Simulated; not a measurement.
# U2Pt2, r2SCAN: a self-consistent calculation at fixed positions

Program: an electronic-structure code (development build), plane waves with its own PAW datasets. The cell matches entry 1522357 of the Crystallography Open Database, at 1.015 times its volume per atom.

## Input

Lengths are in Å, energies in eV and positions fractional. Keys for the starting density, mixing and convergence are left out.

```yaml
crystal:
  lattice:
    - [3.721161, 0.0, 0.0]
    - [1.86058, -5.422464, 0.0]
    - [0.0, 0.0, -4.412535]
  atoms:
    - { symbol: U, position: [0.138, 0.724, 0.75] }
    - { symbol: U, position: [0.862, 0.276, 0.25] }
    - { symbol: Pt, position: [0.4111, 0.1778, 0.75] }
    - { symbol: Pt, position: [0.5889, 0.8222, 0.25] }
kpoints:
  mp_grid: { grid: [5, 4, 4], shift: [0.0, 0.0, 0.0] }
magnetization:
  spin_polarized: false
scf:
  occupations: { method: gaussian, width: 0.0124 }
  lower_state_search: standard
hamiltonian:
  pseudopotentials: { kind: paw }
  xc: r2scan
basis:
  ecutwfc: 500
```

## Result

- Free energy: -53273.2439 eV per cell, -13318.3110 eV per atom (its zero depends on the PAW datasets)
- Energy extrapolated to zero smearing: -53273.2432 eV per cell
- Valence electrons: 64
- k-points at the start of the run: 33
- Spin: not polarised

Electrons near each atom are the smooth valence density's integral over a sphere (radii in Å: U 1.40, Pt 1.40). The spheres may overlap, only waves up to 11 Å⁻¹ are summed, and the values aren't ionic charges.

| Atom | Electrons |
|---|---|
| U 1 | 10.86 |
| U 2 | 10.86 |
| Pt 3 | 17.18 |
| Pt 4 | 17.18 |

Long-wave Fourier components of the smooth valence density, as the integral over the cell of the density times exp(-iG·r), in electrons:

| h k l | d, Å | Re | Im |
|---|---|---|---|
| 0 1 0 | 5.423 | 10.1 | 0.00 |
| 1 0 0 | 3.520 | -12.2 | 0.00 |
| 1 1 0 | 3.520 | -12.2 | 0.00 |
| 0 1 1 | 3.422 | 8.88 | 0.00 |
| 0 1 -1 | 3.422 | -8.88 | 0.00 |
| 1 0 1 | 2.752 | 17.6 | 0.00 |
| 1 0 -1 | 2.752 | -17.6 | 0.00 |
| 1 1 1 | 2.752 | -17.6 | 0.00 |
| 1 1 -1 | 2.752 | 17.6 | 0.00 |
| 0 2 0 | 2.711 | -20.7 | 0.00 |
| 1 2 0 | 2.593 | -4.99 | 0.00 |
| 1 -1 0 | 2.593 | -4.99 | 0.00 |
| 0 2 1 | 2.310 | 14.5 | 0.00 |
| 0 2 -1 | 2.310 | -14.5 | 0.00 |

This state isn't known to be the ground state.
